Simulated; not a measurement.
# Bi2La6Fe, LDA: a self-consistent calculation at fixed positions

Program: an electronic-structure code (development build), plane waves with its own PAW datasets. The cell is a known structure type with other elements put in, at an estimated volume. It was generated, and needn't be a real material.

## Input

Lengths are in Å, energies in eV and positions fractional. Keys for the starting density, mixing and convergence are left out.

```yaml
crystal:
  lattice:
    - [4.30170774, 7.45077455, 0.0]
    - [-4.30170774, 7.45077455, 0.0]
    - [0.0, 0.0, 4.36218031]
  atoms:
    - { symbol: Bi, position: [0.3333, 0.3334, 0.5] }
    - { symbol: Bi, position: [0.6667, 0.6666, 0.5] }
    - { symbol: La, position: [0.23738, 0.76262, 0.5] }
    - { symbol: La, position: [0.76262, 0.0, 0.5] }
    - { symbol: La, position: [0.0, 0.23738, 0.5] }
    - { symbol: La, position: [0.59884, 0.40116, 0.0] }
    - { symbol: La, position: [0.40116, 0.0, 0.0] }
    - { symbol: La, position: [0.0, 0.59884, 0.0] }
    - { symbol: Fe, position: [0.0, 0.0, 0.0] }
kpoints:
  mp_grid: { grid: [3, 3, 4], shift: [0.0, 0.0, 0.0] }
magnetization:
  spin_polarized: false
scf:
  occupations: { method: gaussian, width: 0.0795 }
  lower_state_search: "off"
hamiltonian:
  pseudopotentials: { kind: paw }
  xc: lda
basis:
  ecutwfc: 420
```

## Result

- Free energy: -65052.4132 eV per cell, -7228.0459 eV per atom (its zero depends on the PAW datasets)
- Energy extrapolated to zero smearing: -65052.3891 eV per cell
- Valence electrons: 112
- k-points at the start of the run: 12
- Spin: not polarised

Electrons near each atom are the smooth valence density's integral over a sphere (radii in Å: Bi 1.40, La 1.40, Fe 1.40). The spheres may overlap, only waves up to 11 Å⁻¹ are summed, and the values aren't ionic charges.

| Atom | Electrons |
|---|---|
| Bi 1 | 13.06 |
| Bi 2 | 13.06 |
| La 3 | 8.31 |
| La 4 | 8.31 |
| La 5 | 8.31 |
| La 6 | 8.22 |
| La 7 | 8.22 |
| La 8 | 8.22 |
| Fe 9 | 15.54 |

Long-wave Fourier components of the smooth valence density, as its integral over the cell times exp(-iG·r), in electrons:

| h k l | d, Å | Re | Im |
|---|---|---|---|
| 0 1 0 | 7.451 | 6.66 | 0.00 |
| 1 0 0 | 7.451 | 6.68 | 0.00 |
| 1 1 0 | 7.451 | 6.68 | 0.00 |
| 0 0 1 | 4.362 | -8.22 | 0.00 |
| 1 -1 0 | 4.302 | 21.4 | -1.76 |
| 1 2 0 | 4.302 | 21.4 | -1.76 |
| 2 1 0 | 4.302 | 21.4 | 1.76 |
| 0 1 1 | 3.764 | 12.8 | 0.00 |
| 0 1 -1 | 3.764 | 12.8 | 0.00 |
| 1 0 1 | 3.764 | 12.8 | 0.00 |
| 1 0 -1 | 3.764 | 12.8 | 0.00 |
| 1 1 1 | 3.764 | 12.8 | 0.00 |
| 1 1 -1 | 3.764 | 12.8 | 0.00 |
| 0 2 0 | 3.725 | 6.71 | 0.00 |

This state isn't known to be the ground state.
